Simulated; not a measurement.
# Cr4VC4, HSE06: a self-consistent calculation at fixed positions

Program: an electronic-structure code (development build), plane waves with its own PAW datasets. The cell is a crystal's, with a point defect. It was generated, and needn't be a real material.

## Input

Lengths are in Å, energies in eV and positions fractional. Keys for the starting density, mixing and convergence are left out.

```yaml
crystal:
  lattice:
    - [2.789501, -0.021263, 3.3e-05]
    - [1.429334, -4.508463, 0.070683]
    - [-8.0e-05, 0.106548, -7.166441]
  atoms:
    - { symbol: Cr, position: [0.159636, 0.709255, 0.921961] }
    - { symbol: Cr, position: [0.875083, 0.251456, 0.433153] }
    - { symbol: Cr, position: [0.855207, 0.268539, 0.092304] }
    - { symbol: Cr, position: [0.151244, 0.706726, 0.583136] }
    - { symbol: V, position: [0.600545, 0.819111, 0.249849] }
    - { symbol: C, position: [0.789675, 0.491025, 0.761814] }
    - { symbol: C, position: [0.266835, 0.497259, 0.236613] }
    - { symbol: C, position: [0.522451, 0.004322, 0.973335] }
    - { symbol: C, position: [0.493652, 0.99462, 0.488615] }
kpoints:
  mp_grid: { grid: [4, 2, 2], shift: [0, 0, 0] }
magnetization:
  spin_polarized: false
scf:
  occupations: { method: cold, width: 0.0814 }
hamiltonian:
  pseudopotentials: { kind: paw }
  xc: hse06
basis:
  ecutwfc: 420
```

## Result

The hybrid ran on the mesh above. Its free energy and density were then corrected to a 7×4×3 mesh, by adding the change that a PBE run showed between the two meshes.

- Free energy: -17414.3974 eV per cell, -1934.9330 eV per atom (its zero depends on the PAW datasets)
- Valence electrons: 85
- k-points at the start of the run: 12
- Spin: not polarised

Electrons near each atom are the smooth valence density's integral over a sphere (radii in Å: Cr 1.40, V 1.40, C 1.06). The spheres may overlap, only waves up to 11 Å⁻¹ are summed, and the values aren't ionic charges.

| Atom | Electrons |
|---|---|
| Cr 1 | 14.36 |
| Cr 2 | 14.37 |
| Cr 3 | 14.42 |
| Cr 4 | 13.99 |
| V 5 | 13.27 |
| C 6 | 3.63 |
| C 7 | 3.99 |
| C 8 | 3.94 |
| C 9 | 4.25 |

Long-wave Fourier components of the smooth valence density, as its integral over the cell times exp(-iG·r), in electrons:

| h k l | d, Å | Re | Im |
|---|---|---|---|
| 0 0 1 | 7.164 | -0.25 | -11.3 |
| 0 1 0 | 4.496 | -2.90 | 8.47 |
| 0 1 -1 | 3.862 | 10.0 | 6.72 |
| 0 1 1 | 3.757 | -12.6 | -4.79 |
| 0 0 2 | 3.582 | 12.5 | -0.94 |
| 0 1 -2 | 2.844 | 3.45 | -9.69 |
| 0 1 2 | 2.761 | 0.86 | -5.07 |
| 1 1 0 | 2.676 | 12.5 | -2.58 |
| 1 0 0 | 2.653 | 11.0 | 3.25 |
| 1 1 -1 | 2.514 | 11.7 | -4.37 |
| 1 1 1 | 2.499 | -11.2 | 5.95 |
| 1 0 1 | 2.495 | 11.8 | 5.65 |
| 1 0 -1 | 2.480 | -14.2 | -5.35 |
| 0 0 3 | 2.388 | -4.09 | 7.66 |

This state isn't known to be the ground state.
